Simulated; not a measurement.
# Ni4Sb4S4, r2SCAN: a self-consistent calculation at fixed positions

Program: an electronic-structure code (development build), plane waves with its own PAW datasets. The cell is a known structure type with other elements put in, then strained and with its atoms displaced. It was generated, and needn't be a real material.

## Input

Lengths are in Å, energies in eV and positions fractional. Keys for the starting density, mixing and convergence are left out.

```yaml
crystal:
  lattice:
    - [6.160387, 0.018485, 0.012372]
    - [0.018485, 6.039421, -0.064769]
    - [0.012372, -0.064769, 5.883033]
  atoms:
    - { symbol: Ni, position: [0.989639, 0.976104, 0.986773] }
    - { symbol: Ni, position: [0.512221, 0.02305, 0.482547] }
    - { symbol: Ni, position: [0.487541, 0.500283, 0.019542] }
    - { symbol: Ni, position: [0.002983, 0.508483, 0.520415] }
    - { symbol: Sb, position: [0.625111, 0.616268, 0.627742] }
    - { symbol: Sb, position: [0.880635, 0.402346, 0.11639] }
    - { symbol: Sb, position: [0.138501, 0.868281, 0.358268] }
    - { symbol: Sb, position: [0.360488, 0.131526, 0.860692] }
    - { symbol: S, position: [0.386678, 0.371934, 0.372466] }
    - { symbol: S, position: [0.110419, 0.619045, 0.889254] }
    - { symbol: S, position: [0.89491, 0.143784, 0.639298] }
    - { symbol: S, position: [0.621408, 0.889226, 0.125601] }
kpoints:
  mp_grid: { grid: [3, 3, 3], shift: [0.0, 0.5, 0.5] }
magnetization:
  spin_polarized: false
scf:
  occupations: { method: fermi_dirac, width: 0.0282 }
  lower_state_search: "off"
hamiltonian:
  pseudopotentials: { kind: paw }
  xc: r2scan
basis:
  ecutwfc: 500
```

## Result

- Free energy: -53004.2884 eV per cell, -4417.0240 eV per atom (its zero depends on the PAW datasets)
- Energy extrapolated to zero smearing: -53004.2764 eV per cell
- Valence electrons: 156
- k-points at the start of the run: 14
- Spin: not polarised

Electrons near each atom are the smooth valence density's integral over a sphere (radii in Å: Ni 1.38, Sb 1.40, S 1.32). The spheres may overlap, only waves up to 11 Å⁻¹ are summed, and the values aren't ionic charges.

| Atom | Electrons |
|---|---|
| Ni 1 | 17.82 |
| Ni 2 | 17.79 |
| Ni 3 | 17.78 |
| Ni 4 | 17.83 |
| Sb 5 | 13.12 |
| Sb 6 | 13.17 |
| Sb 7 | 13.09 |
| Sb 8 | 13.11 |
| S 9 | 5.37 |
| S 10 | 5.49 |
| S 11 | 5.30 |
| S 12 | 5.32 |

Long-wave Fourier components of the smooth valence density, as its integral over the cell times exp(-iG·r), in electrons:

| h k l | d, Å | Re | Im |
|---|---|---|---|
| 1 0 0 | 6.160 | 0.82 | -1.00 |
| 0 1 0 | 6.038 | -3.14 | 1.26 |
| 0 0 1 | 5.882 | 1.46 | 0.08 |
| 1 1 0 | 4.325 | -2.08 | -6.94 |
| 1 -1 0 | 4.299 | -0.33 | -18.7 |
| 1 0 1 | 4.263 | 2.01 | -7.64 |
| 0 1 -1 | 4.260 | -3.56 | -8.23 |
| 1 0 -1 | 4.245 | 3.73 | 6.00 |
| 0 1 1 | 4.168 | 2.20 | -9.37 |
| 1 1 -1 | 3.506 | 36.2 | 10.5 |
| 1 -1 1 | 3.502 | 39.6 | 11.6 |
| 1 1 1 | 3.464 | 39.7 | -9.57 |
| 1 -1 -1 | 3.441 | 40.8 | -9.63 |
| 2 0 0 | 3.080 | 54.0 | 1.21 |

This state isn't known to be the ground state.
